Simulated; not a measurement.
# BeNi, PBE: a self-consistent calculation at fixed positions

Program: an electronic-structure code (development build), plane waves with its own PAW datasets. The cell is a known structure type with other elements put in, at an estimated volume. It was generated, and needn't be a real material.

## Input

Lengths are in Å, energies in eV and positions fractional. Keys for the starting density, mixing and convergence are left out.

```yaml
crystal:
  lattice:
    - [2.638914, 0.0, 0.0]
    - [0.0, 2.638914, 0.0]
    - [0.0, 0.0, 2.638914]
  atoms:
    - { symbol: Be, position: [0.0, 0.0, 0.0] }
    - { symbol: Ni, position: [0.5, 0.5, 0.5] }
kpoints:
  mp_grid: { grid: [7, 7, 7], shift: [0.5, 0.5, 0.5] }
magnetization:
  spin_polarized: false
scf:
  occupations: { method: fermi_dirac }
  lower_state_search: "off"
hamiltonian:
  pseudopotentials: { kind: paw }
  xc: pbe
basis:
  ecutwfc: 420
```

## Result

- Free energy: -5933.4236 eV per cell, -2966.7118 eV per atom (its zero depends on the PAW datasets)
- Energy extrapolated to zero smearing: -5933.4079 eV per cell
- Valence electrons: 20
- k-points at the start of the run: 20
- Spin: not polarised

Electrons near each atom are the smooth valence density's integral over a sphere (radii in Å: Be 1.31, Ni 1.38). The spheres may overlap, only waves up to 11 Å⁻¹ are summed, and the values aren't ionic charges.

| Atom | Electrons |
|---|---|
| Be 1 | 2.34 |
| Ni 2 | 18.12 |

Long-wave Fourier components of the smooth valence density, as its integral over the cell times exp(-iG·r), in electrons:

| h k l | d, Å | Re | Im |
|---|---|---|---|
| 0 0 1 | 2.639 | -12.3 | 0.00 |
| 0 1 0 | 2.639 | -12.3 | 0.00 |
| 1 0 0 | 2.639 | -12.3 | 0.00 |
| 0 1 1 | 1.866 | 9.81 | 0.00 |
| 0 1 -1 | 1.866 | 9.81 | 0.00 |
| 1 0 1 | 1.866 | 9.81 | 0.00 |
| 1 0 -1 | 1.866 | 9.81 | 0.00 |
| 1 1 0 | 1.866 | 9.81 | 0.00 |
| 1 -1 0 | 1.866 | 9.81 | 0.00 |
| 1 1 1 | 1.524 | -8.03 | 0.00 |
| 1 1 -1 | 1.524 | -8.03 | 0.00 |
| 1 -1 1 | 1.524 | -8.03 | 0.00 |
| 1 -1 -1 | 1.524 | -8.03 | 0.00 |
| 0 0 2 | 1.319 | 6.50 | 0.00 |

This state isn't known to be the ground state.
